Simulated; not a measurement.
# Mg4H8, r2SCAN: a self-consistent calculation at fixed positions

Program: an electronic-structure code (development build), plane waves with its own PAW datasets. The cell is a slab in vacuum. It was generated, and needn't be a real material.

## Input

Lengths are in Å, energies in eV and positions fractional. Keys for the starting density, mixing and convergence are left out.

```yaml
crystal:
  lattice:
    - [4.45194, 0.0, 0.0]
    - [-0.164944, 4.536393, 0.0]
    - [0.0, 0.0, 14.833186]
  atoms:
    - { symbol: Mg, position: [0.017743, 0.988373, 0.147717] }
    - { symbol: Mg, position: [0.018501, 0.987528, 0.348424] }
    - { symbol: Mg, position: [0.513675, 0.498472, 0.049557] }
    - { symbol: Mg, position: [0.509048, 0.488389, 0.250761] }
    - { symbol: H, position: [0.32602, 0.294952, 0.152631] }
    - { symbol: H, position: [0.328925, 0.277465, 0.348287] }
    - { symbol: H, position: [0.197611, 0.803372, 0.050461] }
    - { symbol: H, position: [0.227851, 0.784985, 0.248957] }
    - { symbol: H, position: [0.709923, 0.681653, 0.153972] }
    - { symbol: H, position: [0.719542, 0.669526, 0.351741] }
    - { symbol: H, position: [0.813799, 0.190468, 0.051937] }
    - { symbol: H, position: [0.840392, 0.177954, 0.253379] }
kpoints:
  mp_grid: { grid: [4, 4, 1], shift: [0.0, 0.5, 0.0] }
magnetization:
  spin_polarized: false
scf:
  occupations: { method: fermi_dirac }
  lower_state_search: "off"
hamiltonian:
  pseudopotentials: { kind: paw }
  xc: r2scan
basis:
  ecutwfc: 500
```

## Result

- Free energy: -7833.5774 eV per cell, -652.7981 eV per atom (its zero depends on the PAW datasets)
- Energy extrapolated to zero smearing: -7833.5774 eV per cell
- Valence electrons: 48
- k-points at the start of the run: 8
- Spin: not polarised

Electrons near each atom are the smooth valence density's integral over a sphere (radii in Å: Mg 1.40, H 0.66). The spheres may overlap, only waves up to 11 Å⁻¹ are summed, and the values aren't ionic charges.

| Atom | Electrons |
|---|---|
| Mg 1 | 9.05 |
| Mg 2 | 8.91 |
| Mg 3 | 8.80 |
| Mg 4 | 9.07 |
| H 5 | 0.72 |
| H 6 | 0.68 |
| H 7 | 0.66 |
| H 8 | 0.71 |
| H 9 | 0.72 |
| H 10 | 0.66 |
| H 11 | 0.66 |
| H 12 | 0.71 |

Long-wave Fourier components of the smooth valence density, as its integral over the cell times exp(-iG·r), in electrons:

| h k l | d, Å | Re | Im |
|---|---|---|---|
| 0 0 1 | 14.833 | 11.3 | -34.6 |
| 0 0 2 | 7.417 | -9.18 | -6.63 |
| 0 0 3 | 4.944 | 6.45 | -4.41 |
| 0 1 0 | 4.536 | 0.00 | 0.49 |
| 1 0 0 | 4.449 | -0.03 | -0.68 |
| 0 1 1 | 4.338 | -6.30 | -2.22 |
| 0 1 -1 | 4.338 | -6.93 | 2.16 |
| 1 0 1 | 4.261 | -7.37 | -1.58 |
| 1 0 -1 | 4.261 | -5.73 | 2.69 |
| 0 1 2 | 3.870 | -2.97 | 4.17 |
| 0 1 -2 | 3.870 | -3.00 | -3.88 |
| 1 0 2 | 3.815 | -2.58 | 4.72 |
| 1 0 -2 | 3.815 | -3.23 | -3.26 |
| 0 0 4 | 3.708 | -2.95 | -9.89 |

This state isn't known to be the ground state.
